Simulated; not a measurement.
# ISeSr2, r2SCAN: a self-consistent calculation at fixed positions

Program: an electronic-structure code (development build), plane waves with its own PAW datasets. The cell is a known structure type with other elements put in, then strained and with its atoms displaced. It was generated, and needn't be a real material.

## Input

Lengths are in Å, energies in eV and positions fractional. Keys for the starting density, mixing and convergence are left out.

```yaml
crystal:
  lattice:
    - [2.35048, 4.13241, 0.109826]
    - [-2.307759, 4.107745, 0.009148]
    - [0.16036, -2.627594, 7.837901]
  atoms:
    - { symbol: I, position: [0.002304, 0.982162, 0.975082] }
    - { symbol: Se, position: [0.523881, 0.465162, 0.495547] }
    - { symbol: Sr, position: [0.176994, 0.277227, 0.712685] }
    - { symbol: Sr, position: [0.716739, 0.795289, 0.266074] }
kpoints:
  mp_grid: { grid: [5, 5, 3], shift: [0.0, 0.5, 0.0] }
magnetization:
  spin_polarized: false
scf:
  occupations: { method: fermi_dirac }
  lower_state_search: "off"
hamiltonian:
  pseudopotentials: { kind: paw }
  xc: r2scan
basis:
  ecutwfc: 500
```

## Result

- Free energy: -20123.2345 eV per cell, -5030.8086 eV per atom (its zero depends on the PAW datasets)
- Energy extrapolated to zero smearing: -20123.1946 eV per cell
- Valence electrons: 53
- k-points at the start of the run: 38
- Spin: not polarised

Electrons near each atom are the smooth valence density's integral over a sphere (radii in Å: I 1.40, Se 1.40, Sr 1.40). The spheres may overlap, only waves up to 11 Å⁻¹ are summed, and the values aren't ionic charges.

| Atom | Electrons |
|---|---|
| I 1 | 15.15 |
| Se 2 | 15.06 |
| Sr 3 | 8.01 |
| Sr 4 | 7.99 |

Long-wave Fourier components of the smooth valence density, as its integral over the cell times exp(-iG·r), in electrons:

| h k l | d, Å | Re | Im |
|---|---|---|---|
| 0 0 1 | 7.870 | -2.65 | 1.83 |
| 1 0 0 | 4.046 | 1.19 | 2.23 |
| 1 1 -1 | 4.037 | -0.60 | -1.25 |
| 0 1 0 | 3.963 | 0.46 | -1.58 |
| 0 0 2 | 3.935 | 13.2 | 3.02 |
| 1 1 0 | 3.925 | 13.3 | 0.83 |
| 0 1 -1 | 3.847 | 13.4 | 5.29 |
| 1 0 -1 | 3.786 | 13.0 | -7.38 |
| 1 0 1 | 3.435 | 32.3 | 4.12 |
| 1 1 -2 | 3.332 | 32.6 | -2.48 |
| 0 1 1 | 3.296 | 31.6 | 4.15 |
| 1 1 1 | 3.150 | 2.28 | 2.14 |
| 0 1 -2 | 3.104 | 1.68 | -4.84 |
| 1 0 -2 | 3.005 | 0.79 | -0.64 |

This state isn't known to be the ground state.
